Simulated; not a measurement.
# Li3In2, PBEsol: a self-consistent calculation at fixed positions

Program: an electronic-structure code (development build), plane waves with its own PAW datasets. The cell is strained, with displaced atoms. It was generated, and needn't be a real material.

## Input

Lengths are in Å, energies in eV and positions fractional. Keys for the starting density, mixing and convergence are left out.

```yaml
crystal:
  lattice:
    - [4.740835, 0.038217, -0.06977]
    - [-2.337321, 4.117667, 0.025087]
    - [-2.431584, 1.348109, 5.012138]
  atoms:
    - { symbol: Li, position: [0.023893, 0.034249, 0.047805] }
    - { symbol: Li, position: [0.512282, 0.717904, 0.190054] }
    - { symbol: Li, position: [0.715326, 0.463974, 0.846389] }
    - { symbol: In, position: [0.772518, 0.161727, 0.376141] }
    - { symbol: In, position: [0.129023, 0.826743, 0.574604] }
kpoints:
  mp_grid: { grid: [5, 5, 4], shift: [0.5, 0.5, 0.5] }
magnetization:
  spin_polarized: false
scf:
  occupations: { method: gaussian, width: 0.0109 }
  lower_state_search: "off"
hamiltonian:
  pseudopotentials: { kind: paw }
  xc: pbesol
basis:
  ecutwfc: 420
```

## Result

- Free energy: -11659.7836 eV per cell, -2331.9567 eV per atom (its zero depends on the PAW datasets)
- Energy extrapolated to zero smearing: -11659.7836 eV per cell
- Valence electrons: 35
- k-points at the start of the run: 50
- Spin: not polarised

Electrons near each atom are the smooth valence density's integral over a sphere (radii in Å: Li 1.40, In 1.40). The spheres may overlap, only waves up to 11 Å⁻¹ are summed, and the values aren't ionic charges.

| Atom | Electrons |
|---|---|
| Li 1 | 2.64 |
| Li 2 | 2.88 |
| Li 3 | 2.69 |
| In 4 | 11.66 |
| In 5 | 11.63 |

Long-wave Fourier components of the smooth valence density, as its integral over the cell times exp(-iG·r), in electrons:

| h k l | d, Å | Re | Im |
|---|---|---|---|
| 0 0 1 | 4.979 | -12.2 | -3.59 |
| 0 1 0 | 3.991 | 8.83 | 1.51 |
| 1 -1 -1 | 3.963 | -1.89 | 0.82 |
| 1 0 0 | 3.962 | 7.22 | 4.40 |
| 1 0 -1 | 3.664 | -12.9 | -2.46 |
| 0 1 1 | 3.612 | -12.9 | -4.86 |
| 1 -1 0 | 3.549 | -6.92 | -2.59 |
| 1 -1 -2 | 2.788 | 6.68 | 0.49 |
| 0 1 -1 | 2.778 | 0.17 | 1.48 |
| 1 0 1 | 2.736 | 1.58 | 2.61 |
| 0 0 2 | 2.489 | 3.25 | 0.70 |
| 1 0 -2 | 2.455 | 16.2 | -0.76 |
| 0 1 2 | 2.417 | 14.3 | 0.53 |
| 1 1 0 | 2.400 | 13.6 | 0.44 |

This state isn't known to be the ground state.
